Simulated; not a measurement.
# ZrCoAs, PBE: a self-consistent calculation at fixed positions

Program: an electronic-structure code (development build), plane waves with its own PAW datasets. The cell is a known structure type with other elements put in, then strained and with its atoms displaced. It was generated, and needn't be a real material.

## Input

Lengths are in Å, energies in eV and positions fractional. Keys for the starting density, mixing and convergence are left out.

```yaml
crystal:
  lattice:
    - [0.013243, 3.13487, 3.018415]
    - [2.996107, 0.050139, 2.981519]
    - [3.045996, 3.147863, 0.000251]
  atoms:
    - { symbol: Zr, position: [0.356564, 0.252499, 0.250543] }
    - { symbol: Co, position: [0.047997, 0.020011, 0.980269] }
    - { symbol: As, position: [0.486499, 0.54014, 0.520068] }
kpoints:
  mp_grid: { grid: [5, 5, 5], shift: [0.5, 0.0, 0.0] }
magnetization:
  spin_polarized: false
scf:
  occupations: { method: fermi_dirac }
  lower_state_search: "off"
hamiltonian:
  pseudopotentials: { kind: paw }
  xc: pbe
basis:
  ecutwfc: 420
```

## Result

- Free energy: -14165.5612 eV per cell, -4721.8537 eV per atom (its zero depends on the PAW datasets)
- Energy extrapolated to zero smearing: -14165.5128 eV per cell
- Valence electrons: 44
- k-points at the start of the run: 63
- Spin: not polarised

Electrons near each atom are the smooth valence density's integral over a sphere (radii in Å: Zr 1.40, Co 1.39, As 1.40). The spheres may overlap, only waves up to 11 Å⁻¹ are summed, and the values aren't ionic charges.

| Atom | Electrons |
|---|---|
| Zr 1 | 10.44 |
| Co 2 | 16.61 |
| As 3 | 14.32 |

Long-wave Fourier components of the smooth valence density, as the integral over the cell of the density times exp(-iG·r), in electrons:

| h k l | d, Å | Re | Im |
|---|---|---|---|
| 0 0 1 | 3.537 | 2.47 | -3.96 |
| 1 1 1 | 3.536 | 6.86 | 4.57 |
| 1 0 0 | 3.518 | -2.41 | -10.4 |
| 0 1 0 | 3.460 | 2.68 | -5.84 |
| 1 0 1 | 3.116 | 18.1 | 1.25 |
| 0 1 1 | 3.014 | 16.1 | -3.64 |
| 1 1 0 | 2.999 | 16.8 | -3.10 |
| 1 1 2 | 2.189 | 20.2 | -7.38 |
| 2 1 1 | 2.174 | 16.9 | -11.1 |
| 0 1 -1 | 2.148 | 21.1 | -3.54 |
| 1 -1 0 | 2.144 | 20.1 | -1.42 |
| 1 0 -1 | 2.139 | 19.6 | -4.80 |
| 1 2 1 | 2.113 | 18.2 | -10.4 |
| 2 1 2 | 1.881 | -0.95 | -2.56 |

This state isn't known to be the ground state. Spin polarisation was switched off, and a magnetic state may lie much lower.
